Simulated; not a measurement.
# N4, PBE: a self-consistent calculation at fixed positions

Program: an electronic-structure code (development build), plane waves with its own PAW datasets. The cell is a known structure type with other elements put in, then strained and with its atoms displaced. It was generated, and needn't be a real material.

## Input

Lengths are in Å, energies in eV and positions fractional. Keys for the starting density, mixing and convergence are left out.

```yaml
crystal:
  lattice:
    - [2.467181, 1.493393, 0.02695]
    - [2.489546, -1.530895, -0.021182]
    - [1.375663, -0.114894, -7.113001]
  atoms:
    - { symbol: "N", position: [0.596984, 0.965765, 0.900295] }
    - { symbol: "N", position: [0.030126, 0.378449, 0.600035] }
    - { symbol: "N", position: [0.389587, 0.018436, 0.102827] }
    - { symbol: "N", position: [0.943337, 0.614841, 0.402731] }
kpoints:
  mp_grid: { grid: [7, 7, 3], shift: [0.0, 0.0, 0.5] }
magnetization:
  spin_polarized: false
scf:
  occupations: { method: fermi_dirac }
  lower_state_search: "off"
hamiltonian:
  pseudopotentials: { kind: paw }
  xc: pbe
basis:
  ecutwfc: 420
```

## Result

- Free energy: -1525.6682 eV per cell, -381.4170 eV per atom (its zero depends on the PAW datasets)
- Energy extrapolated to zero smearing: -1525.6679 eV per cell
- Valence electrons: 20
- k-points at the start of the run: 74
- Spin: not polarised

Electrons near each atom are the smooth valence density's integral over a sphere (radii in Å: N 1.02). The spheres may overlap, only waves up to 11 Å⁻¹ are summed, and the values aren't ionic charges.

| Atom | Electrons |
|---|---|
| N 1 | 4.43 |
| N 2 | 4.48 |
| N 3 | 4.43 |
| N 4 | 4.48 |

Long-wave Fourier components of the smooth valence density, as its integral over the cell times exp(-iG·r), in electrons:

| h k l | d, Å | Re | Im |
|---|---|---|---|
| 0 0 1 | 7.112 | -0.08 | -0.01 |
| 0 0 2 | 3.556 | 4.36 | -0.08 |
| 0 1 0 | 2.578 | 1.40 | 0.18 |
| 1 0 0 | 2.558 | 0.94 | 0.26 |
| 0 1 1 | 2.528 | 9.00 | 0.21 |
| 1 0 1 | 2.465 | -8.41 | -0.41 |
| 1 1 1 | 2.448 | 0.00 | 0.07 |
| 1 1 0 | 2.434 | -9.04 | -0.89 |
| 0 0 3 | 2.371 | -0.22 | 0.01 |
| 1 0 -1 | 2.353 | -5.89 | -0.49 |
| 0 1 -1 | 2.332 | 5.24 | 0.28 |
| 0 1 2 | 2.225 | -3.47 | 0.00 |
| 1 1 2 | 2.212 | -6.34 | -0.51 |
| 1 1 -1 | 2.180 | 0.13 | 0.04 |

This state isn't known to be the ground state.
